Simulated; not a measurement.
# Ru2TmSi2, r2SCAN: a self-consistent calculation at fixed positions

Program: an electronic-structure code (development build), plane waves with its own PAW datasets. The cell is a known structure type with other elements put in, at an estimated volume. It was generated, and needn't be a real material.

## Input

Lengths are in Å, energies in eV and positions fractional. Keys for the starting density, mixing and convergence are left out.

```yaml
crystal:
  lattice:
    - [0.0, 4.146465, 0.0]
    - [4.146465, 0.0, 0.0]
    - [2.073233, 2.073233, -4.746616]
  atoms:
    - { symbol: Ru, position: [0.75, 0.25, 0.5] }
    - { symbol: Ru, position: [0.25, 0.75, 0.5] }
    - { symbol: Tm, position: [0.0, 0.0, 0.0] }
    - { symbol: Si, position: [0.375, 0.375, 0.25] }
    - { symbol: Si, position: [0.625, 0.625, 0.75] }
kpoints:
  mp_grid: { grid: [5, 5, 4], shift: [0.5, 0.5, 0.5] }
magnetization:
  spin_polarized: false
scf:
  occupations: { method: fermi_dirac }
  lower_state_search: standard
hamiltonian:
  pseudopotentials: { kind: paw }
  xc: r2scan
basis:
  ecutwfc: 500
```

## Result

- Free energy: -25985.8506 eV per cell, -5197.1701 eV per atom (its zero depends on the PAW datasets)
- Energy extrapolated to zero smearing: -25985.6625 eV per cell
- Valence electrons: 63
- k-points at the start of the run: 50 (the crystal's symmetry wasn't imposed)
- Spin: not polarised

Electrons near each atom are the smooth valence density's integral over a sphere (radii in Å: Ru 1.40, Tm 1.40, Si 1.40). The spheres may overlap, only waves up to 11 Å⁻¹ are summed, and the values aren't ionic charges.

| Atom | Electrons |
|---|---|
| Ru 1 | 15.52 |
| Ru 2 | 15.52 |
| Tm 3 | 20.82 |
| Si 4 | 4.06 |
| Si 5 | 4.06 |

Long-wave Fourier components of the smooth valence density, as its integral over the cell times exp(-iG·r), in electrons:

| h k l | d, Å | Re | Im |
|---|---|---|---|
| 0 0 1 | 4.747 | -6.78 | 0.00 |
| 0 1 1 | 3.800 | 15.1 | 0.00 |
| 1 0 1 | 3.800 | 15.1 | 0.00 |
| 0 1 0 | 3.800 | 15.1 | 0.00 |
| 1 0 0 | 3.800 | 15.1 | 0.00 |
| 1 -1 0 | 2.932 | -1.38 | 0.00 |
| 1 1 1 | 2.932 | -1.38 | 0.00 |
| 0 1 2 | 2.516 | 14.9 | 0.00 |
| 1 0 2 | 2.516 | 14.9 | 0.00 |
| 0 1 -1 | 2.516 | 14.9 | 0.00 |
| 1 0 -1 | 2.516 | 14.9 | 0.00 |
| 1 1 2 | 2.494 | 29.8 | 0.00 |
| 1 -1 1 | 2.494 | 29.8 | 0.00 |
| 1 -1 -1 | 2.494 | 29.8 | 0.00 |

This state isn't known to be the ground state.
